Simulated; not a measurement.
# Cs2Nb2Se8Pd4, r2SCAN: a self-consistent calculation at fixed positions

Program: an electronic-structure code (development build), plane waves with its own PAW datasets. The cell is a known structure type with other elements put in, at an estimated volume. It was generated, and needn't be a real material.

## Input

Lengths are in Å, energies in eV and positions fractional. Keys for the starting density, mixing and convergence are left out.

```yaml
crystal:
  lattice:
    - [-7.78914714, 0.0, 0.0]
    - [0.0, 0.0, 5.72869085]
    - [0.0, 9.57079173, 2.86434542]
  atoms:
    - { symbol: Cs, position: [0.75, 0.4585, 0.362] }
    - { symbol: Cs, position: [0.25, 0.8205, 0.638] }
    - { symbol: Nb, position: [0.75, 0.9982, 0.77926] }
    - { symbol: Nb, position: [0.25, 0.77746, 0.22074] }
    - { symbol: Se, position: [0.75, 0.64814, 0.99196] }
    - { symbol: Se, position: [0.25, 0.6401, 0.00804] }
    - { symbol: Pd, position: [0.75, 0.47267, 0.78263] }
    - { symbol: Pd, position: [0.25, 0.2553, 0.21737] }
    - { symbol: Se, position: [0.00575, 0.24472, 0.782] }
    - { symbol: Se, position: [0.99425, 0.02672, 0.218] }
    - { symbol: Se, position: [0.49425, 0.24472, 0.782] }
    - { symbol: Se, position: [0.50575, 0.02672, 0.218] }
    - { symbol: Pd, position: [0.0, 0.91155, 0.0] }
    - { symbol: Pd, position: [0.5, 0.91155, 0.0] }
    - { symbol: Se, position: [0.75, 0.85879, 0.57522] }
    - { symbol: Se, position: [0.25, 0.43401, 0.42478] }
kpoints:
  mp_grid: { grid: [3, 4, 2], shift: [0.0, 0.0, 0.0] }
magnetization:
  spin_polarized: false
scf:
  occupations: { method: fermi_dirac }
  lower_state_search: "off"
hamiltonian:
  pseudopotentials: { kind: paw }
  xc: r2scan
basis:
  ecutwfc: 500
```

## Result

- Free energy: -92279.7635 eV per cell, -5767.4852 eV per atom (its zero depends on the PAW datasets)
- Energy extrapolated to zero smearing: -92279.5716 eV per cell
- Valence electrons: 244
- k-points at the start of the run: 12
- Spin: not polarised

Electrons near each atom are the smooth valence density's integral over a sphere (radii in Å: Cs 1.40, Nb 1.40, Se 1.40, Pd 1.40). The spheres may overlap, only waves up to 11 Å⁻¹ are summed, and the values aren't ionic charges.

| Atom | Electrons |
|---|---|
| Cs 1 | 6.70 |
| Cs 2 | 6.70 |
| Nb 3 | 11.59 |
| Nb 4 | 11.59 |
| Se 5 | 15.19 |
| Se 6 | 15.19 |
| Pd 7 | 17.52 |
| Pd 8 | 17.52 |
| Se 9 | 15.24 |
| Se 10 | 15.24 |
| Se 11 | 15.24 |
| Se 12 | 15.24 |
| Pd 13 | 17.49 |
| Pd 14 | 17.49 |
| Se 15 | 15.13 |
| Se 16 | 15.13 |

Long-wave Fourier components of the smooth valence density, as its integral over the cell times exp(-iG·r), in electrons:

| h k l | d, Å | Re | Im |
|---|---|---|---|
| 0 0 1 | 9.571 | 50.9 | 0.00 |
| 1 0 1 | 6.041 | -55.0 | 0.00 |
| 1 0 -1 | 6.041 | 55.0 | 0.00 |
| 0 1 0 | 5.488 | 26.8 | 6.99 |
| 0 1 1 | 5.488 | 26.8 | 6.99 |
| 0 0 2 | 4.785 | -24.5 | 0.00 |
| 1 1 0 | 4.486 | -13.8 | 8.53 |
| 1 1 1 | 4.486 | 13.8 | -8.53 |
| 1 -1 0 | 4.486 | 13.8 | 8.53 |
| 1 -1 -1 | 4.486 | -13.8 | -8.53 |
| 0 1 2 | 4.263 | 10.7 | 36.9 |
| 0 1 -1 | 4.263 | 10.7 | 36.9 |
| 1 0 2 | 4.077 | -7.97 | 0.00 |
| 1 0 -2 | 4.077 | 7.97 | 0.00 |

This state isn't known to be the ground state.
